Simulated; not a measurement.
# CuCl2Ca2O2, r2SCAN: a self-consistent calculation at fixed positions

Program: an electronic-structure code (development build), plane waves with its own PAW datasets. The cell is a slab in vacuum. It was generated, and needn't be a real material.

## Input

Lengths are in Å, energies in eV and positions fractional. Keys for the starting density, mixing and convergence are left out.

```yaml
crystal:
  lattice:
    - [3.944929, 0.0, 0.0]
    - [2.003913, 7.894756, 0.0]
    - [0.0, 0.0, 13.348672]
  atoms:
    - { symbol: Cu, position: [0.499484, 0.014221, 0.03266] }
    - { symbol: Cl, position: [0.20113, 0.474918, 0.247044] }
    - { symbol: Cl, position: [0.723854, 0.635822, 0.070496] }
    - { symbol: Ca, position: [0.047432, 0.887833, 0.215226] }
    - { symbol: Ca, position: [0.870842, 0.268181, 0.125719] }
    - { symbol: O, position: [0.962362, 0.065914, 0.02786] }
    - { symbol: O, position: [0.422757, 0.096759, 0.152107] }
kpoints:
  mp_grid: { grid: [5, 3, 1], shift: [0.5, 0.5, 0.0] }
magnetization:
  spin_polarized: false
scf:
  occupations: { method: cold, width: 0.0875 }
  lower_state_search: "off"
hamiltonian:
  pseudopotentials: { kind: paw }
  xc: r2scan
basis:
  ecutwfc: 500
```

## Result

- Free energy: -13583.8941 eV per cell, -1940.5563 eV per atom (its zero depends on the PAW datasets)
- Energy extrapolated to zero smearing: -13583.8906 eV per cell
- Valence electrons: 65
- k-points at the start of the run: 8
- Spin: not polarised

Electrons near each atom are the smooth valence density's integral over a sphere (radii in Å: Cu 1.40, Cl 1.28, Ca 1.40, O 0.95). The spheres may overlap, only waves up to 11 Å⁻¹ are summed, and the values aren't ionic charges.

| Atom | Electrons |
|---|---|
| Cu 1 | 19.01 |
| Cl 2 | 6.20 |
| Cl 3 | 6.17 |
| Ca 4 | 8.20 |
| Ca 5 | 8.62 |
| O 6 | 5.64 |
| O 7 | 5.70 |

Long-wave Fourier components of the smooth valence density, as its integral over the cell times exp(-iG·r), in electrons:

| h k l | d, Å | Re | Im |
|---|---|---|---|
| 0 0 1 | 13.349 | 42.8 | -35.4 |
| 0 1 0 | 7.895 | 22.8 | -6.65 |
| 0 1 1 | 6.795 | 19.1 | -11.9 |
| 0 1 -1 | 6.795 | 25.6 | -0.31 |
| 0 0 2 | 6.674 | 9.88 | -31.7 |
| 0 1 2 | 5.097 | 10.4 | -14.7 |
| 0 1 -2 | 5.097 | 23.5 | 8.58 |
| 0 0 3 | 4.450 | 4.08 | -13.0 |
| 0 2 0 | 3.947 | 19.5 | -7.08 |
| 0 1 3 | 3.876 | 3.22 | -6.96 |
| 0 1 -3 | 3.876 | 16.1 | 12.8 |
| 1 1 0 | 3.831 | -10.5 | -0.82 |
| 1 0 0 | 3.824 | -3.77 | 1.76 |
| 0 2 1 | 3.785 | 16.3 | -17.0 |

This state isn't known to be the ground state.
